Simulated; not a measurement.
# O6LaSb2, r2SCAN: a self-consistent calculation at fixed positions

Program: an electronic-structure code (development build), plane waves with its own PAW datasets. The cell is disordered. It was generated, and needn't be a real material.

## Input

Lengths are in Å, energies in eV and positions fractional. Keys for the starting density, mixing and convergence are left out.

```yaml
crystal:
  lattice:
    - [5.175982, 0.83193, -0.253863]
    - [-0.191557, 5.908909, -0.111219]
    - [0.382071, -0.086795, 5.225873]
  atoms:
    - { symbol: O, position: [0.843648, 0.556516, 0.35428] }
    - { symbol: O, position: [0.127483, 0.749349, 0.305795] }
    - { symbol: O, position: [0.067075, 0.793613, 0.686883] }
    - { symbol: O, position: [0.84977, 0.950362, 0.007665] }
    - { symbol: La, position: [0.545525, 0.005317, 0.529981] }
    - { symbol: O, position: [0.319815, 0.250205, 0.081913] }
    - { symbol: O, position: [0.038038, 0.115465, 0.269918] }
    - { symbol: Sb, position: [0.508799, 0.614036, 0.013648] }
    - { symbol: Sb, position: [0.989469, 0.359811, 0.753727] }
kpoints:
  mp_grid: { grid: [4, 3, 4], shift: [0.5, 0.5, 0.0] }
magnetization:
  spin_polarized: false
scf:
  occupations: { method: gaussian, width: 0.0192 }
  lower_state_search: "off"
hamiltonian:
  pseudopotentials: { kind: paw }
  xc: r2scan
basis:
  ecutwfc: 500
```

## Result

- Free energy: -22657.4813 eV per cell, -2517.4979 eV per atom (its zero depends on the PAW datasets)
- Energy extrapolated to zero smearing: -22657.4806 eV per cell
- Valence electrons: 77
- k-points at the start of the run: 24
- Spin: not polarised

Electrons near each atom are the smooth valence density's integral over a sphere (radii in Å: O 0.95, La 1.40, Sb 1.40). The spheres may overlap, only waves up to 11 Å⁻¹ are summed, and the values aren't ionic charges.

| Atom | Electrons |
|---|---|
| O 1 | 5.36 |
| O 2 | 5.26 |
| O 3 | 5.29 |
| O 4 | 5.30 |
| La 5 | 7.90 |
| O 6 | 5.38 |
| O 7 | 5.25 |
| Sb 8 | 12.73 |
| Sb 9 | 12.71 |

Long-wave Fourier components of the smooth valence density, as its integral over the cell times exp(-iG·r), in electrons:

| h k l | d, Å | Re | Im |
|---|---|---|---|
| 0 1 0 | 5.860 | -3.91 | 3.58 |
| 0 0 1 | 5.235 | 7.50 | -0.45 |
| 1 0 0 | 5.204 | 11.0 | 0.12 |
| 1 1 0 | 4.165 | -1.67 | -7.25 |
| 0 1 -1 | 3.986 | -11.7 | 3.63 |
| 0 1 1 | 3.828 | -2.12 | -4.06 |
| 1 0 1 | 3.740 | -11.5 | 3.91 |
| 1 -1 0 | 3.665 | 3.39 | 4.93 |
| 1 0 -1 | 3.643 | -6.90 | -6.04 |
| 1 1 -1 | 3.272 | 6.35 | 2.59 |
| 1 1 1 | 3.247 | 9.91 | -6.84 |
| 1 -1 1 | 3.066 | 12.0 | 0.42 |
| 1 -1 -1 | 2.942 | 25.4 | 20.2 |
| 0 2 0 | 2.930 | -1.70 | -2.61 |

This state isn't known to be the ground state.
